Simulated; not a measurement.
# K4N4C4S4, a composed functional: a self-consistent calculation at fixed positions

Program: an electronic-structure code (development build), plane waves with its own PAW datasets. The cell matches entry 1010625 of the Crystallography Open Database, at 1.035 times its volume per atom.

## Input

Lengths are in Å, energies in eV and positions fractional. Keys for the starting density, mixing and convergence are left out.

```yaml
crystal:
  lattice:
    - [6.73726, 0.0, 0.0]
    - [0.0, 7.667932, 0.0]
    - [0.0, 0.0, 6.71197]
  atoms:
    - { symbol: K, position: [0.212, 0.0, 0.75] }
    - { symbol: K, position: [0.788, 0.5, 0.25] }
    - { symbol: K, position: [0.788, 0.0, 0.25] }
    - { symbol: K, position: [0.212, 0.5, 0.75] }
    - { symbol: "N", position: [0.08, 0.25, 0.4] }
    - { symbol: "N", position: [0.92, 0.25, 0.9] }
    - { symbol: "N", position: [0.08, 0.75, 0.1] }
    - { symbol: "N", position: [0.92, 0.75, 0.6] }
    - { symbol: C, position: [0.205, 0.25, 0.28] }
    - { symbol: C, position: [0.795, 0.25, 0.78] }
    - { symbol: C, position: [0.205, 0.75, 0.22] }
    - { symbol: C, position: [0.795, 0.75, 0.72] }
    - { symbol: S, position: [0.385, 0.25, 0.095] }
    - { symbol: S, position: [0.615, 0.25, 0.595] }
    - { symbol: S, position: [0.385, 0.75, 0.405] }
    - { symbol: S, position: [0.615, 0.75, 0.905] }
kpoints:
  mp_grid: { grid: [3, 3, 3], shift: [0.5, 0.0, 0.5] }
magnetization:
  spin_polarized: false
scf:
  occupations: { method: fermi_dirac }
  lower_state_search: "off"
hamiltonian:
  pseudopotentials: { kind: paw }
  xc: { exchange: { rpbe: 0.76, pbe: 0.24 }, correlation: pbe }
basis:
  ecutwfc: 420
```

## Result

- Free energy: -12337.8799 eV per cell, -771.1175 eV per atom (its zero depends on the PAW datasets)
- Energy extrapolated to zero smearing: -12337.8799 eV per cell
- Valence electrons: 96
- k-points at the start of the run: 8
- Spin: not polarised

Electrons near each atom are the smooth valence density's integral over a sphere (radii in Å: K 1.40, N 1.02, C 1.06, S 1.32). The spheres may overlap, only waves up to 11 Å⁻¹ are summed, and the values aren't ionic charges.

| Atom | Electrons |
|---|---|
| K 1 | 7.82 |
| K 2 | 7.82 |
| K 3 | 7.82 |
| K 4 | 7.82 |
| N 5 | 5.34 |
| N 6 | 5.34 |
| N 7 | 5.34 |
| N 8 | 5.34 |
| C 9 | 4.75 |
| C 10 | 4.75 |
| C 11 | 4.75 |
| C 12 | 4.75 |
| S 13 | 5.51 |
| S 14 | 5.51 |
| S 15 | 5.51 |
| S 16 | 5.51 |

Long-wave Fourier components of the smooth valence density, as its integral over the cell times exp(-iG·r), in electrons:

| h k l | d, Å | Re | Im |
|---|---|---|---|
| 1 0 0 | 6.737 | 12.2 | 0.00 |
| 1 0 1 | 4.755 | 3.40 | 0.00 |
| 1 0 -1 | 4.755 | -3.40 | 0.00 |
| 1 1 1 | 4.041 | -0.23 | 0.00 |
| 1 1 -1 | 4.041 | -0.23 | 0.00 |
| 1 -1 1 | 4.041 | 0.23 | 0.00 |
| 1 -1 -1 | 4.041 | 0.23 | 0.00 |
| 0 2 0 | 3.834 | -17.1 | 0.00 |
| 2 0 0 | 3.369 | -18.4 | 0.00 |
| 0 0 2 | 3.356 | -21.9 | 0.00 |
| 1 2 0 | 3.332 | -1.61 | 0.00 |
| 1 -2 0 | 3.332 | -1.61 | 0.00 |
| 0 1 2 | 3.074 | 6.38 | 0.00 |
| 0 1 -2 | 3.074 | -6.38 | 0.00 |

This state isn't known to be the ground state.
